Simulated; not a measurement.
# InHoAg2, PBE0: a self-consistent calculation at fixed positions

Program: an electronic-structure code (development build), plane waves with its own PAW datasets. The cell is a known structure type with other elements put in, at an estimated volume. It was generated, and needn't be a real material.

## Input

Lengths are in Å, energies in eV and positions fractional. Keys for the starting density, mixing and convergence are left out.

```yaml
crystal:
  lattice:
    - [0.0, 3.465044, 3.465044]
    - [3.465044, 0.0, 3.465044]
    - [3.465044, 3.465044, 0.0]
  atoms:
    - { symbol: In, position: [0.0, 0.0, 0.0] }
    - { symbol: Ho, position: [0.5, 0.5, 0.5] }
    - { symbol: Ag, position: [0.25, 0.25, 0.25] }
    - { symbol: Ag, position: [0.75, 0.75, 0.75] }
kpoints:
  mp_grid: { grid: [3, 3, 3], shift: [0, 0, 0] }
magnetization:
  spin_polarized: false
scf:
  occupations: { method: gaussian, width: 0.0117 }
hamiltonian:
  pseudopotentials: { kind: paw }
  xc: pbe0
basis:
  ecutwfc: 420
```

## Result

The hybrid ran on the mesh above. Its free energy and density were then corrected to a 5×5×5 mesh, by adding the change that a PBE run showed between the two meshes.

- Free energy: -32101.5900 eV per cell, -8025.3975 eV per atom (its zero depends on the PAW datasets)
- Valence electrons: 72
- Spin: not polarised

Electrons near each atom are the smooth valence density's integral over a sphere (radii in Å: In 1.40, Ho 1.40, Ag 1.40). The spheres may overlap, only waves up to 11 Å⁻¹ are summed, and the values aren't ionic charges.

| Atom | Electrons |
|---|---|
| In 1 | 11.49 |
| Ho 2 | 18.80 |
| Ag 3 | 18.16 |
| Ag 4 | 18.16 |

Long-wave Fourier components of the smooth valence density, as its integral over the cell times exp(-iG·r), in electrons:

| h k l | d, Å | Re | Im |
|---|---|---|---|
| 1 1 1 | 4.001 | -6.45 | 0.00 |
| 0 0 1 | 4.001 | -6.47 | 0.00 |
| 0 1 0 | 4.001 | -6.45 | 0.00 |
| 1 0 0 | 4.001 | -6.47 | 0.00 |
| 0 1 1 | 3.465 | -4.61 | 0.00 |
| 1 0 1 | 3.465 | -4.61 | 0.00 |
| 1 1 0 | 3.465 | -4.61 | 0.00 |
| 1 1 2 | 2.450 | 38.8 | 0.00 |
| 1 2 1 | 2.450 | 38.8 | 0.00 |
| 1 -1 0 | 2.450 | 38.8 | 0.00 |
| 2 1 1 | 2.450 | 38.8 | 0.00 |
| 0 1 -1 | 2.450 | 38.8 | 0.00 |
| 1 0 -1 | 2.450 | 38.7 | 0.00 |
| 0 1 2 | 2.090 | -4.81 | 0.00 |

This state isn't known to be the ground state.
